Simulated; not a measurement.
# Nb2Cu4Se8K2, PBE: a self-consistent calculation at fixed positions

Program: an electronic-structure code (development build), plane waves with its own PAW datasets. The cell is strained, with displaced atoms. It was generated, and needn't be a real material.

## Input

Lengths are in Å, energies in eV and positions fractional. Keys for the starting density, mixing and convergence are left out.

```yaml
crystal:
  lattice:
    - [-7.478665, 0.01071, -0.003837]
    - [0.002843, -0.00486, 5.536516]
    - [-0.011741, 9.168221, 2.760196]
  atoms:
    - { symbol: Nb, position: [0.751099, 0.390816, 0.22103] }
    - { symbol: Nb, position: [0.252729, 0.607567, 0.78435] }
    - { symbol: Cu, position: [0.997148, 0.469491, 0.004423] }
    - { symbol: Cu, position: [0.497777, 0.474875, 0.004127] }
    - { symbol: Se, position: [0.748065, 0.744414, 0.010436] }
    - { symbol: Se, position: [0.254069, 0.761972, 0.985554] }
    - { symbol: K, position: [0.746139, 0.933135, 0.636293] }
    - { symbol: K, position: [0.248937, 0.567492, 0.371128] }
    - { symbol: Se, position: [0.749604, 0.541855, 0.423706] }
    - { symbol: Se, position: [0.251782, 0.964274, 0.574934] }
    - { symbol: Cu, position: [0.757498, 0.890278, 0.211021] }
    - { symbol: Cu, position: [0.25075, 0.109149, 0.782035] }
    - { symbol: Se, position: [0.010908, 0.150103, 0.21449] }
    - { symbol: Se, position: [0.989801, 0.350209, 0.783739] }
    - { symbol: Se, position: [0.498396, 0.141453, 0.224159] }
    - { symbol: Se, position: [0.505813, 0.365455, 0.782181] }
kpoints:
  mp_grid: { grid: [3, 4, 2], shift: [0.5, 0.0, 0.0] }
magnetization:
  spin_polarized: false
scf:
  occupations: { method: fermi_dirac }
  lower_state_search: "off"
hamiltonian:
  pseudopotentials: { kind: paw }
  xc: pbe
basis:
  ecutwfc: 420
```

## Result

- Free energy: -82444.0718 eV per cell, -5152.7545 eV per atom (its zero depends on the PAW datasets)
- Energy extrapolated to zero smearing: -82444.0715 eV per cell
- Valence electrons: 248
- k-points at the start of the run: 14
- Spin: not polarised

Electrons near each atom are the smooth valence density's integral over a sphere (radii in Å: Nb 1.40, Cu 1.40, Se 1.40, K 1.40). The spheres may overlap, only waves up to 11 Å⁻¹ are summed, and the values aren't ionic charges.

| Atom | Electrons |
|---|---|
| Nb 1 | 11.85 |
| Nb 2 | 11.81 |
| Cu 3 | 18.90 |
| Cu 4 | 18.88 |
| Se 5 | 15.34 |
| Se 6 | 15.37 |
| K 7 | 7.79 |
| K 8 | 7.80 |
| Se 9 | 15.23 |
| Se 10 | 15.20 |
| Cu 11 | 18.93 |
| Cu 12 | 18.96 |
| Se 13 | 15.30 |
| Se 14 | 15.19 |
| Se 15 | 15.27 |
| Se 16 | 15.29 |

Long-wave Fourier components of the smooth valence density, as its integral over the cell times exp(-iG·r), in electrons:

| h k l | d, Å | Re | Im |
|---|---|---|---|
| 0 0 1 | 9.171 | 53.9 | -0.44 |
| 1 0 0 | 7.479 | -0.30 | 0.39 |
| 1 0 1 | 5.804 | 57.8 | -0.39 |
| 1 0 -1 | 5.788 | -56.1 | 2.12 |
| 0 1 0 | 5.303 | -23.0 | -9.54 |
| 0 1 1 | 5.298 | -23.0 | -6.85 |
| 0 0 2 | 4.585 | -22.8 | -0.95 |
| 1 -1 0 | 4.330 | 10.4 | -14.7 |
| 1 -1 -1 | 4.323 | -6.85 | 17.2 |
| 1 1 1 | 4.323 | 10.8 | 15.6 |
| 1 1 0 | 4.322 | -8.81 | -18.6 |
| 0 1 -1 | 4.107 | -37.3 | 13.5 |
| 0 1 2 | 4.100 | -37.8 | 16.9 |
| 1 0 2 | 3.914 | 14.8 | -1.93 |

This state isn't known to be the ground state.
